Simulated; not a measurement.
# Lu3Cu15, PBE: a self-consistent calculation at fixed positions

Program: an electronic-structure code (development build), plane waves with its own PAW datasets. The cell is a slab in vacuum. It was generated, and needn't be a real material.

## Input

Lengths are in Å, energies in eV and positions fractional. Keys for the starting density, mixing and convergence are left out.

```yaml
crystal:
  lattice:
    - [4.894793, 0.0, 0.0]
    - [2.183617, 4.3309, 0.0]
    - [0.0, 0.0, 19.948906]
  atoms:
    - { symbol: Lu, position: [0.100304, 0.048053, 0.041992] }
    - { symbol: Lu, position: [0.390467, 0.36967, 0.234735] }
    - { symbol: Lu, position: [0.702247, 0.706859, 0.426076] }
    - { symbol: Cu, position: [0.861187, 0.921498, 0.15857] }
    - { symbol: Cu, position: [0.232701, 0.187357, 0.363508] }
    - { symbol: Cu, position: [0.55791, 0.479199, 0.548428] }
    - { symbol: Cu, position: [0.386247, 0.890917, 0.171707] }
    - { symbol: Cu, position: [0.703161, 0.206753, 0.361197] }
    - { symbol: Cu, position: [0.043455, 0.505796, 0.549017] }
    - { symbol: Cu, position: [0.762972, 0.686287, 0.065265] }
    - { symbol: Cu, position: [0.029842, 0.05089, 0.263191] }
    - { symbol: Cu, position: [0.436303, 0.305367, 0.443827] }
    - { symbol: Cu, position: [0.923972, 0.390131, 0.162652] }
    - { symbol: Cu, position: [0.213045, 0.705907, 0.36419] }
    - { symbol: Cu, position: [0.536002, 0.008456, 0.567329] }
    - { symbol: Cu, position: [0.356705, 0.346375, 0.086179] }
    - { symbol: Cu, position: [0.735281, 0.693721, 0.28023] }
    - { symbol: Cu, position: [0.071852, 0.999642, 0.483122] }
kpoints:
  mp_grid: { grid: [4, 4, 1], shift: [0.5, 0.0, 0.0] }
magnetization:
  spin_polarized: false
scf:
  occupations: { method: fermi_dirac }
  lower_state_search: "off"
hamiltonian:
  pseudopotentials: { kind: paw }
  xc: pbe
basis:
  ecutwfc: 420
```

## Result

- Free energy: -143571.8346 eV per cell, -7976.2130 eV per atom (its zero depends on the PAW datasets)
- Energy extrapolated to zero smearing: -143571.6864 eV per cell
- Valence electrons: 360
- k-points at the start of the run: 8
- Spin: not polarised

Electrons near each atom are the smooth valence density's integral over a sphere (radii in Å: Lu 1.40, Cu 1.40). The spheres may overlap, only waves up to 11 Å⁻¹ are summed, and the values aren't ionic charges.

| Atom | Electrons |
|---|---|
| Lu 1 | 22.86 |
| Lu 2 | 22.97 |
| Lu 3 | 23.05 |
| Cu 4 | 18.86 |
| Cu 5 | 19.10 |
| Cu 6 | 18.55 |
| Cu 7 | 18.87 |
| Cu 8 | 19.24 |
| Cu 9 | 18.47 |
| Cu 10 | 18.60 |
| Cu 11 | 18.86 |
| Cu 12 | 19.36 |
| Cu 13 | 18.94 |
| Cu 14 | 18.89 |
| Cu 15 | 18.41 |
| Cu 16 | 18.50 |
| Cu 17 | 18.47 |
| Cu 18 | 18.30 |

Long-wave Fourier components of the smooth valence density, as the integral over the cell of the density times exp(-iG·r), in electrons:

| h k l | d, Å | Re | Im |
|---|---|---|---|
| 0 0 1 | 19.949 | -65.1 | -178 |
| 0 0 2 | 9.975 | 37.4 | -30.5 |
| 0 0 3 | 6.650 | -36.0 | -25.7 |
| 0 0 4 | 4.987 | -7.09 | -36.8 |
| 1 0 0 | 4.371 | -1.99 | -4.24 |
| 0 1 0 | 4.331 | 9.39 | -14.8 |
| 1 0 1 | 4.269 | 27.5 | -13.1 |
| 1 0 -1 | 4.269 | 35.6 | 6.07 |
| 0 1 1 | 4.232 | 8.22 | -6.38 |
| 0 1 -1 | 4.232 | 24.1 | 17.2 |
| 1 1 0 | 4.149 | -18.1 | -2.64 |
| 1 1 1 | 4.062 | -4.01 | -19.9 |
| 1 1 -1 | 4.062 | 0.32 | -18.0 |
| 1 0 2 | 4.003 | 1.87 | -8.68 |

This state isn't known to be the ground state.
